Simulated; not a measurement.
# CuErS2, BLYP +U: a self-consistent calculation at fixed positions

Program: an electronic-structure code (development build), plane waves with its own PAW datasets. The cell is a known structure type with other elements put in, then strained and with its atoms displaced. It was generated, and needn't be a real material.

## Input

Lengths are in Å, energies in eV and positions fractional. Keys for the starting density, mixing and convergence are left out.

```yaml
crystal:
  lattice:
    - [3.78747, -0.007652, -0.003898]
    - [-1.900362, 3.28474, -0.009012]
    - [-0.002561, -2.209931, 6.770582]
  atoms:
    - { symbol: Cu, position: [0.224783, 0.295309, 0.422397], spin: 1, spin_axis: [1.0, 0.0, 0.0] }
    - { symbol: Er, position: [0.981077, 0.088108, 0.996882], spin: 3, spin_axis: [-0.5, 0.86602, 0.0] }
    - { symbol: S, position: [0.280278, 0.590948, 0.787705] }
    - { symbol: S, position: [0.776787, 0.488413, 0.253642] }
kpoints:
  mp_grid: { grid: [6, 6, 3], shift: [0.5, 0.5, 0.0] }
magnetization:
  noncollinear: true
  spin_orbit: false
scf:
  occupations: { method: fermi_dirac }
hamiltonian:
  pseudopotentials: { kind: paw }
  xc: blyp
  hubbard:
    projectors: all-electron-ortho-atomic
    sites:
      - { species: Cu, l: d, u_eff: 2.74 }
      - { species: Er, l: f, u_eff: 3.16 }
basis:
  ecutwfc: 420
```

## Result

- Free energy: -20561.3877 eV per cell, -5140.3469 eV per atom (its zero depends on the PAW datasets)
- Energy extrapolated to zero smearing: -20561.3831 eV per cell
- Valence electrons: 53
- k-points at the start of the run: 108
- Spin: spinor wavefunctions
- Total spin moment of the cell: about (-1.5, 2.6, 0.0) μB

Electrons near each atom are the smooth valence density's integral over a sphere (radii in Å: Cu 1.40, Er 1.40, S 1.32). The spheres may overlap, only waves up to 11 Å⁻¹ are summed, and the values aren't ionic charges. The spin moments are the program's own, under a smooth weight round each atom that overlaps its neighbours', so an atom can show some of a neighbour's spin and they needn't add up to the total.

| Atom | Electrons | Spin moment (x, y, z), μB |
|---|---|---|
| Cu 1 | 18.45 | 0.00, 0.01, 0.00 |
| Er 2 | 20.05 | -1.42, 2.47, 0.00 |
| S 3 | 5.51 | -0.01, 0.02, 0.00 |
| S 4 | 5.52 | -0.01, 0.02, 0.00 |

Eigenvalues of the Hubbard occupation matrices (spin and orbital together):

- Cu 1 3d: 0.97 0.97 0.98 0.98 0.99 0.99 0.99 0.99 0.99 0.99
- Er 2 4f: 0.02 0.04 0.05 1.00 1.00 1.00 1.00 1.00 1.00 1.00 1.00 1.00 1.00 1.00

Long-wave Fourier components of the smooth valence density, as the integral over the cell of the density times exp(-iG·r), in electrons:

| h k l | d, Å | Re | Im |
|---|---|---|---|
| 0 0 1 | 6.763 | 5.04 | -8.09 |
| 0 0 2 | 3.382 | 17.9 | 14.9 |
| 1 -1 0 | 3.243 | 23.5 | 15.8 |
| 0 1 -1 | 3.242 | 24.5 | 2.45 |
| 1 0 0 | 3.230 | 17.2 | -13.1 |
| 1 -1 1 | 3.127 | -3.12 | -2.12 |
| 1 0 -1 | 3.121 | 13.8 | 15.8 |
| 0 1 0 | 3.115 | 3.15 | -20.7 |
| 0 1 -2 | 2.763 | 2.56 | -11.8 |
| 1 -1 -1 | 2.756 | 0.82 | 9.74 |
| 1 0 1 | 2.745 | 9.27 | 11.6 |
| 1 -1 2 | 2.556 | 12.0 | 21.7 |
| 1 0 -2 | 2.555 | 1.99 | -8.19 |
| 0 1 1 | 2.543 | 6.65 | 7.22 |

This state isn't known to be the ground state. An open f shell has many self-consistent states, and a run often ends in a higher one.
